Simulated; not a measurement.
# SeLu, r2SCAN: a self-consistent calculation at fixed positions

Program: an electronic-structure code (development build), plane waves with its own PAW datasets. The cell is a known structure type with other elements put in, then strained and with its atoms displaced. It was generated, and needn't be a real material.

## Input

Lengths are in Å, energies in eV and positions fractional. Keys for the starting density, mixing and convergence are left out.

```yaml
crystal:
  lattice:
    - [-0.028881, 2.920281, 2.898666]
    - [2.957366, -0.055989, 2.925774]
    - [2.940002, 2.930025, -0.038625]
  atoms:
    - { symbol: Se, position: [0.544771, 0.473886, 0.49616] }
    - { symbol: Lu, position: [0.019947, 0.029764, 0.010305] }
kpoints:
  mp_grid: { grid: [5, 5, 5], shift: [0.5, 0.5, 0.5] }
magnetization:
  spin_polarized: false
scf:
  occupations: { method: fermi_dirac }
  lower_state_search: "off"
hamiltonian:
  pseudopotentials: { kind: paw }
  xc: r2scan
basis:
  ecutwfc: 500
```

## Result

- Free energy: -20225.0356 eV per cell, -10112.5178 eV per atom (its zero depends on the PAW datasets)
- Energy extrapolated to zero smearing: -20225.0149 eV per cell
- Valence electrons: 41
- k-points at the start of the run: 63
- Spin: not polarised

Electrons near each atom are the smooth valence density's integral over a sphere (radii in Å: Se 1.40, Lu 1.40). The spheres may overlap, only waves up to 11 Å⁻¹ are summed, and the values aren't ionic charges.

| Atom | Electrons |
|---|---|
| Se 1 | 15.20 |
| Lu 2 | 22.79 |

Long-wave Fourier components of the smooth valence density, as its integral over the cell times exp(-iG·r), in electrons:

| h k l | d, Å | Re | Im |
|---|---|---|---|
| 0 1 0 | 3.444 | 6.42 | -5.41 |
| 0 0 1 | 3.417 | 6.52 | -1.48 |
| 1 0 0 | 3.402 | 6.86 | 1.00 |
| 1 1 1 | 3.358 | 5.27 | -5.65 |
| 0 1 1 | 2.963 | 27.1 | -2.24 |
| 1 0 1 | 2.952 | 27.1 | -5.95 |
| 1 1 0 | 2.931 | 26.7 | -6.46 |
| 1 -1 0 | 2.108 | 20.6 | -2.72 |
| 0 1 -1 | 2.104 | 21.2 | -0.47 |
| 1 0 -1 | 2.088 | 20.8 | -3.24 |
| 1 2 1 | 2.079 | 19.1 | -6.41 |
| 1 1 2 | 2.075 | 19.8 | -6.13 |
| 2 1 1 | 2.057 | 18.8 | -9.15 |
| 1 -1 1 | 1.798 | 4.91 | 2.81 |

This state isn't known to be the ground state.
